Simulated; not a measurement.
# B4Ca2RbCl, PBE with spin-orbit coupling: a self-consistent calculation at fixed positions

Program: an electronic-structure code (development build), plane waves with its own PAW datasets. The cell is a stack of two films. It was generated, and needn't be a real material.

## Input

Lengths are in Å, energies in eV and positions fractional. Keys for the starting density, mixing and convergence are left out.

```yaml
crystal:
  lattice:
    - [3.694216, -0.013122, 0.050537]
    - [0.012198, -3.477502, 0.01433]
    - [0.130721, -0.039876, 9.527732]
  atoms:
    - { symbol: B, position: [0.242214, 0.900019, 0.1367] }
    - { symbol: B, position: [0.22722, 0.402343, 0.412493] }
    - { symbol: B, position: [0.228596, 0.400753, 0.228865] }
    - { symbol: B, position: [0.235395, 0.889327, 0.500079] }
    - { symbol: Ca, position: [0.743371, 0.405915, 0.045672] }
    - { symbol: Ca, position: [0.746316, 0.883062, 0.321211] }
    - { symbol: Rb, position: [0.591833, 0.368019, 0.67367] }
    - { symbol: Cl, position: [0.078136, 0.887123, 0.880361] }
kpoints:
  mp_grid: { grid: [5, 5, 2], shift: [0.5, 0.0, 0.0] }
magnetization:
  noncollinear: true
  spin_orbit: true
scf:
  occupations: { method: fermi_dirac }
hamiltonian:
  pseudopotentials: { kind: paw_fr }
  xc: pbe
basis:
  ecutwfc: 420
```

## Result

- Free energy: -8604.1529 eV per cell, -1075.5191 eV per atom (its zero depends on the PAW datasets)
- Energy extrapolated to zero smearing: -8604.0951 eV per cell
- Valence electrons: 48
- k-points at the start of the run: 26
- Spin: spinor wavefunctions, with every site's spin moment under 0.01 μB

Electrons near each atom are the smooth valence density's integral over a sphere (radii in Å: B 1.15, Ca 1.40, Rb 1.40, Cl 1.28). The spheres may overlap, only waves up to 11 Å⁻¹ are summed, and the values aren't ionic charges.

| Atom | Electrons |
|---|---|
| B 1 | 2.72 |
| B 2 | 2.89 |
| B 3 | 2.97 |
| B 4 | 2.63 |
| Ca 5 | 8.78 |
| Ca 6 | 8.89 |
| Rb 7 | 7.58 |
| Cl 8 | 6.29 |

Long-wave Fourier components of the smooth valence density, as its integral over the cell times exp(-iG·r), in electrons:

| h k l | d, Å | Re | Im |
|---|---|---|---|
| 0 0 1 | 9.525 | 2.83 | -5.71 |
| 0 0 2 | 4.762 | -0.95 | 0.99 |
| 1 0 0 | 3.693 | -0.08 | 6.85 |
| 0 1 0 | 3.477 | -0.75 | -0.02 |
| 1 0 1 | 3.475 | 6.86 | 1.18 |
| 1 0 -1 | 3.412 | 1.37 | 3.74 |
| 0 1 1 | 3.275 | 0.74 | -3.66 |
| 0 1 -1 | 3.258 | -5.85 | 1.08 |
| 0 0 3 | 3.175 | 8.26 | -1.81 |
| 1 0 2 | 2.958 | 3.72 | 5.35 |
| 1 0 -2 | 2.881 | 0.40 | -6.31 |
| 0 1 2 | 2.819 | -10.9 | 6.49 |
| 0 1 -2 | 2.797 | 4.34 | -10.3 |
| 1 1 0 | 2.540 | 5.06 | 1.07 |

This state isn't known to be the ground state.
